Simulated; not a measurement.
# BaYb2NiO5, a composed functional: a self-consistent calculation at fixed positions

Program: an electronic-structure code (development build), plane waves with its own PAW datasets. The cell is disordered. It was generated, and needn't be a real material.

## Input

Lengths are in Å, energies in eV and positions fractional. Keys for the starting density, mixing and convergence are left out.

```yaml
crystal:
  lattice:
    - [5.009199, 0.680968, 0.888844]
    - [0.053614, 5.27568, -0.584619]
    - [0.983112, 1.121414, 5.101324]
  atoms:
    - { symbol: Ba, position: [0.006883, 0.360091, 0.168217] }
    - { symbol: Yb, position: [0.22097, 0.846027, 0.726592] }
    - { symbol: Yb, position: [0.654675, 0.168266, 0.7959] }
    - { symbol: Ni, position: [0.746815, 0.878892, 0.214316] }
    - { symbol: O, position: [0.392513, 0.116355, 0.319721] }
    - { symbol: O, position: [0.641936, 0.620148, 0.749425] }
    - { symbol: O, position: [0.162601, 0.899809, 0.286418] }
    - { symbol: O, position: [0.911888, 0.721436, 0.486138] }
    - { symbol: O, position: [0.969003, 0.502076, 0.70855] }
kpoints:
  mp_grid: { grid: [4, 4, 4], shift: [0.0, 0.5, 0.5] }
magnetization:
  spin_polarized: false
scf:
  occupations: { method: fermi_dirac, width: 0.1423 }
  lower_state_search: "off"
hamiltonian:
  pseudopotentials: { kind: paw }
  xc:
    exchange: { pbe: { weight: 1.0, kappa: 1.046, mu: 0.1735 } }
    correlation: pbesol
basis:
  ecutwfc: 420
```

## Result

- Free energy: -42063.2791 eV per cell, -4673.6977 eV per atom (its zero depends on the PAW datasets)
- Energy extrapolated to zero smearing: -42062.9976 eV per cell
- Valence electrons: 106
- k-points at the start of the run: 32
- Spin: not polarised

Electrons near each atom are the smooth valence density's integral over a sphere (radii in Å: Ba 1.40, Yb 1.40, Ni 1.38, O 0.95). The spheres may overlap, only waves up to 11 Å⁻¹ are summed, and the values aren't ionic charges.

| Atom | Electrons |
|---|---|
| Ba 1 | 7.55 |
| Yb 2 | 22.18 |
| Yb 3 | 22.16 |
| Ni 4 | 17.79 |
| O 5 | 5.56 |
| O 6 | 5.61 |
| O 7 | 5.54 |
| O 8 | 5.66 |
| O 9 | 5.63 |

Long-wave Fourier components of the smooth valence density, as its integral over the cell times exp(-iG·r), in electrons:

| h k l | d, Å | Re | Im |
|---|---|---|---|
| 0 1 0 | 5.257 | 27.5 | 13.7 |
| 0 0 1 | 4.917 | -0.56 | 18.2 |
| 1 0 0 | 4.739 | 3.19 | 12.5 |
| 1 0 1 | 4.287 | 1.11 | 1.00 |
| 0 1 1 | 3.714 | 5.61 | -14.6 |
| 1 1 0 | 3.689 | 2.40 | 12.2 |
| 1 1 1 | 3.573 | 5.05 | 35.4 |
| 0 1 -1 | 3.480 | -2.34 | -5.24 |
| 1 -1 0 | 3.372 | -22.0 | -15.1 |
| 1 -1 1 | 3.118 | 16.2 | -21.6 |
| 1 0 -1 | 2.919 | -11.0 | 15.4 |
| 0 2 0 | 2.628 | -10.8 | 10.8 |
| 1 0 2 | 2.608 | 3.64 | -14.9 |
| 1 1 -1 | 2.571 | -2.26 | -22.8 |

This state isn't known to be the ground state.
